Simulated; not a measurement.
# Zr2Pd, HSE06: a self-consistent calculation at fixed positions

Program: an electronic-structure code (development build), plane waves with its own PAW datasets. The cell matches entry 1522408 of the Crystallography Open Database, at 1.023 times its volume per atom.

## Input

Lengths are in Å, energies in eV and positions fractional. Keys for the starting density, mixing and convergence are left out.

```yaml
crystal:
  lattice:
    - [0.0, 3.33407, 0.0]
    - [3.33407, 0.0, 0.0]
    - [1.667035, 1.667035, -5.487823]
  atoms:
    - { symbol: Zr, position: [0.3446, 0.3446, 0.3108] }
    - { symbol: Zr, position: [0.6554, 0.6554, 0.6892] }
    - { symbol: Pd, position: [0.0, 0.0, 0.0] }
kpoints:
  mp_grid: { grid: [4, 4, 2], shift: [0, 0, 0] }
magnetization:
  spin_polarized: false
scf:
  occupations: { method: fermi_dirac }
hamiltonian:
  pseudopotentials: { kind: paw }
  xc: hse06
basis:
  ecutwfc: 420
```

## Result

The hybrid ran on the mesh above. Its free energy and density were then corrected to a 6×6×4 mesh, by adding the change that a PBE run showed between the two meshes.

- Free energy: -15349.0558 eV per cell, -5116.3519 eV per atom (its zero depends on the PAW datasets)
- Valence electrons: 42
- k-points at the start of the run: 14
- Spin: not polarised

Electrons near each atom are the smooth valence density's integral over a sphere (radii in Å: Zr 1.40, Pd 1.40). The spheres may overlap, only waves up to 11 Å⁻¹ are summed, and the values aren't ionic charges.

| Atom | Electrons |
|---|---|
| Zr 1 | 9.95 |
| Zr 2 | 9.95 |
| Pd 3 | 17.44 |

Long-wave Fourier components of the smooth valence density, as its integral over the cell times exp(-iG·r), in electrons:

| h k l | d, Å | Re | Im |
|---|---|---|---|
| 0 0 1 | 5.488 | 8.58 | 0.00 |
| 0 1 0 | 3.190 | 5.26 | 0.00 |
| 0 1 1 | 3.190 | 5.26 | 0.00 |
| 1 0 0 | 3.190 | 5.26 | 0.00 |
| 1 0 1 | 3.190 | 5.26 | 0.00 |
| 0 0 2 | 2.744 | 3.36 | 0.00 |
| 0 1 2 | 2.464 | 18.4 | 0.00 |
| 0 1 -1 | 2.464 | 18.4 | 0.00 |
| 1 0 2 | 2.464 | 18.4 | 0.00 |
| 1 0 -1 | 2.464 | 18.4 | 0.00 |
| 1 1 1 | 2.357 | 17.5 | 0.00 |
| 1 -1 0 | 2.357 | 17.5 | 0.00 |
| 1 1 0 | 2.166 | 5.60 | 0.00 |
| 1 1 2 | 2.166 | 5.60 | 0.00 |

This state isn't known to be the ground state.
